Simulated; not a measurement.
# O6BBa2Eu, PBE: a self-consistent calculation at fixed positions

Program: an electronic-structure code (development build), plane waves with its own PAW datasets. The cell is a known structure type with other elements put in, at an estimated volume. It was generated, and needn't be a real material.

## Input

Lengths are in Å, energies in eV and positions fractional. Keys for the starting density, mixing and convergence are left out.

```yaml
crystal:
  lattice:
    - [0.0, 4.24112, 4.24112]
    - [4.24112, 0.0, 4.24112]
    - [4.24112, 4.24112, 0.0]
  atoms:
    - { symbol: O, position: [0.718, 0.282, 0.282] }
    - { symbol: O, position: [0.282, 0.718, 0.282] }
    - { symbol: O, position: [0.282, 0.718, 0.718] }
    - { symbol: O, position: [0.718, 0.282, 0.718] }
    - { symbol: O, position: [0.282, 0.282, 0.718] }
    - { symbol: O, position: [0.718, 0.718, 0.282] }
    - { symbol: B, position: [0.5, 0.5, 0.5] }
    - { symbol: Ba, position: [0.25, 0.25, 0.25] }
    - { symbol: Ba, position: [0.75, 0.75, 0.75] }
    - { symbol: Eu, position: [0.0, 0.0, 0.0], spin: 7.0 }
kpoints:
  mp_grid: { grid: [4, 4, 4], shift: [0.0, 0.0, 0.0] }
magnetization:
  spin_polarized: true
scf:
  occupations: { method: fermi_dirac }
hamiltonian:
  pseudopotentials: { kind: paw }
  xc: pbe
basis:
  ecutwfc: 420
```

## Result

- Free energy: -24230.1463 eV per cell, -2423.0146 eV per atom (its zero depends on the PAW datasets)
- Energy extrapolated to zero smearing: -24230.0112 eV per cell
- Valence electrons: 76
- k-points at the start of the run: 8
- Spin: collinear
- Total spin moment of the cell: about 4.0 μB

Electrons near each atom are the smooth valence density's integral over a sphere (radii in Å: O 0.95, B 1.15, Ba 1.40, Eu 1.40). The spheres may overlap, only waves up to 11 Å⁻¹ are summed, and the values aren't ionic charges. The spin moments are the program's own, from other spheres that don't overlap.

| Atom | Electrons | Spin moment, μB |
|---|---|---|
| O 1 | 5.52 | -0.33 |
| O 2 | 5.52 | -0.33 |
| O 3 | 5.52 | -0.33 |
| O 4 | 5.52 | -0.33 |
| O 5 | 5.52 | -0.33 |
| O 6 | 5.52 | -0.33 |
| B 7 | 2.57 | 0.02 |
| Ba 8 | 7.34 | 0.01 |
| Ba 9 | 7.34 | 0.01 |
| Eu 10 | 14.78 | 6.04 |

Long-wave Fourier components of the smooth valence density, as its integral over the cell times exp(-iG·r), in electrons:

| h k l | d, Å | Re | Im |
|---|---|---|---|
| 0 0 1 | 4.897 | 4.63 | 0.00 |
| 0 1 0 | 4.897 | 4.63 | 0.00 |
| 1 0 0 | 4.897 | 4.63 | 0.00 |
| 1 1 1 | 4.897 | 4.63 | 0.00 |
| 0 1 1 | 4.241 | 14.2 | 0.00 |
| 1 0 1 | 4.241 | 14.2 | 0.00 |
| 1 1 0 | 4.241 | 14.2 | 0.00 |
| 0 1 -1 | 2.999 | 9.92 | 0.00 |
| 1 0 -1 | 2.999 | 9.92 | 0.00 |
| 1 1 2 | 2.999 | 9.92 | 0.00 |
| 1 2 1 | 2.999 | 9.92 | 0.00 |
| 1 -1 0 | 2.999 | 9.92 | 0.00 |
| 2 1 1 | 2.999 | 9.92 | 0.00 |
| 0 1 2 | 2.558 | 8.80 | 0.00 |

This state isn't known to be the ground state.
